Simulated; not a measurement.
# Cr4Cl8, PBE +U: a self-consistent calculation at fixed positions

Program: an electronic-structure code (development build), plane waves with its own PAW datasets. The cell is strained, with displaced atoms. It was generated, and needn't be a real material.

## Input

Lengths are in Å, energies in eV and positions fractional. Keys for the starting density, mixing and convergence are left out.

```yaml
crystal:
  lattice:
    - [6.736966, 0.055398, -0.21748]
    - [0.049843, 6.07972, 0.202713]
    - [-0.228615, 0.236844, 7.357958]
  atoms:
    - { symbol: Cr, position: [0.012106, 0.989178, 0.004724], spin: 3.0 }
    - { symbol: Cr, position: [0.005551, 0.99352, 0.505767], spin: 3.0 }
    - { symbol: Cr, position: [0.506552, 0.502685, 0.259014], spin: 3.0 }
    - { symbol: Cr, position: [0.507728, 0.497999, 0.750049], spin: 3.0 }
    - { symbol: Cl, position: [0.350902, 0.281049, 0.993919] }
    - { symbol: Cl, position: [0.356863, 0.262967, 0.488847] }
    - { symbol: Cl, position: [0.63087, 0.725603, 0.002552] }
    - { symbol: Cl, position: [0.628645, 0.748676, 0.500131] }
    - { symbol: Cl, position: [0.863997, 0.241295, 0.250028] }
    - { symbol: Cl, position: [0.86349, 0.232867, 0.751969] }
    - { symbol: Cl, position: [0.131233, 0.775812, 0.247226] }
    - { symbol: Cl, position: [0.136241, 0.78313, 0.742481] }
kpoints:
  mp_grid: { grid: [3, 3, 3], shift: [0.5, 0.0, 0.0] }
magnetization:
  spin_polarized: true
scf:
  occupations: { method: fermi_dirac }
hamiltonian:
  pseudopotentials: { kind: paw }
  xc: pbe
  hubbard:
    sites: [{ species: Cr, l: d, u_eff: 4.86 }]
    projectors: all-electron-ortho-atomic
basis:
  ecutwfc: 420
```

## Result

- Free energy: -22151.8355 eV per cell, -1845.9863 eV per atom (its zero depends on the PAW datasets)
- Energy extrapolated to zero smearing: -22151.8355 eV per cell
- Valence electrons: 112
- k-points at the start of the run: 14
- Spin: collinear
- Total spin moment of the cell: about 16.0 μB

Electrons near each atom are the smooth valence density's integral over a sphere (radii in Å: Cr 1.40, Cl 1.28). The spheres may overlap, only waves up to 11 Å⁻¹ are summed, and the values aren't ionic charges. The spin moments are the program's own, from other spheres that don't overlap.

| Atom | Electrons | Spin moment, μB |
|---|---|---|
| Cr 1 | 12.89 | 3.36 |
| Cr 2 | 12.91 | 3.34 |
| Cr 3 | 12.77 | 3.53 |
| Cr 4 | 12.73 | 3.56 |
| Cl 5 | 6.23 | -0.05 |
| Cl 6 | 6.23 | -0.04 |
| Cl 7 | 6.24 | -0.05 |
| Cl 8 | 6.23 | -0.05 |
| Cl 9 | 6.23 | -0.04 |
| Cl 10 | 6.23 | -0.04 |
| Cl 11 | 6.30 | -0.03 |
| Cl 12 | 6.31 | -0.03 |

Long-wave Fourier components of the smooth valence density, as the integral over the cell of the density times exp(-iG·r), in electrons:

| h k l | d, Å | Re | Im |
|---|---|---|---|
| 0 0 1 | 7.335 | -0.81 | -0.21 |
| 1 0 0 | 6.726 | 0.35 | -0.93 |
| 0 1 0 | 6.069 | 0.54 | 1.22 |
| 1 0 -1 | 5.124 | 0.84 | -0.51 |
| 0 1 1 | 4.836 | -0.52 | 0.69 |
| 1 0 1 | 4.806 | 0.69 | -0.32 |
| 1 1 0 | 4.550 | 48.0 | -2.17 |
| 0 1 -1 | 4.531 | -1.02 | -0.49 |
| 1 -1 0 | 4.463 | 48.0 | -2.85 |
| 1 -1 -1 | 3.977 | 0.00 | -0.66 |
| 1 1 1 | 3.878 | -0.08 | 0.23 |
| 1 1 -1 | 3.856 | 0.12 | -0.94 |
| 0 0 2 | 3.667 | -0.02 | 0.15 |
| 1 -1 1 | 3.667 | 0.32 | -0.39 |

This state isn't known to be the ground state.
